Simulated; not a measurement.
# Sr2Pt4, r2SCAN: a self-consistent calculation at fixed positions

Program: an electronic-structure code (development build), plane waves with its own PAW datasets. The cell is a known structure type with other elements put in, then strained and with its atoms displaced. It was generated, and needn't be a real material.

## Input

Lengths are in Å, energies in eV and positions fractional. Keys for the starting density, mixing and convergence are left out.

```yaml
crystal:
  lattice:
    - [0.092252, 3.872933, 3.950315]
    - [3.987216, -0.034496, 4.077063]
    - [3.910833, 3.923298, 0.041886]
  atoms:
    - { symbol: Sr, position: [0.983238, 0.025697, 0.989299] }
    - { symbol: Sr, position: [0.261669, 0.230835, 0.255782] }
    - { symbol: Pt, position: [0.644397, 0.611366, 0.625572] }
    - { symbol: Pt, position: [0.122501, 0.604928, 0.63445] }
    - { symbol: Pt, position: [0.630815, 0.640811, 0.10282] }
    - { symbol: Pt, position: [0.627072, 0.118305, 0.636844] }
kpoints:
  mp_grid: { grid: [4, 4, 4], shift: [0.5, 0.5, 0.5] }
magnetization:
  spin_polarized: false
scf:
  occupations: { method: fermi_dirac }
  lower_state_search: "off"
hamiltonian:
  pseudopotentials: { kind: paw }
  xc: r2scan
basis:
  ecutwfc: 500
```

## Result

- Free energy: -57262.7161 eV per cell, -9543.7860 eV per atom (its zero depends on the PAW datasets)
- Energy extrapolated to zero smearing: -57262.6579 eV per cell
- Valence electrons: 92
- k-points at the start of the run: 32
- Spin: not polarised

Electrons near each atom are the smooth valence density's integral over a sphere (radii in Å: Sr 1.40, Pt 1.40). The spheres may overlap, only waves up to 11 Å⁻¹ are summed, and the values aren't ionic charges.

| Atom | Electrons |
|---|---|
| Sr 1 | 8.13 |
| Sr 2 | 8.12 |
| Pt 3 | 17.04 |
| Pt 4 | 17.07 |
| Pt 5 | 17.06 |
| Pt 6 | 17.04 |

Long-wave Fourier components of the smooth valence density, as its integral over the cell times exp(-iG·r), in electrons:

| h k l | d, Å | Re | Im |
|---|---|---|---|
| 0 1 0 | 4.635 | -13.5 | 11.7 |
| 1 1 1 | 4.583 | -12.8 | -14.3 |
| 0 0 1 | 4.518 | -11.0 | 16.8 |
| 1 0 0 | 4.442 | -12.0 | 16.0 |
| 1 1 0 | 3.989 | -4.60 | -0.63 |
| 1 0 1 | 3.915 | -3.67 | 1.75 |
| 0 1 1 | 3.900 | 1.91 | -0.99 |
| 1 2 1 | 2.850 | 8.15 | 0.63 |
| 0 1 -1 | 2.825 | 8.36 | 3.75 |
| 1 1 2 | 2.769 | 8.18 | -1.74 |
| 2 1 1 | 2.764 | 8.26 | -0.06 |
| 1 -1 0 | 2.756 | 7.73 | 0.53 |
| 1 0 -1 | 2.731 | 8.14 | 0.43 |
| 1 2 0 | 2.439 | 17.4 | 12.7 |

This state isn't known to be the ground state.
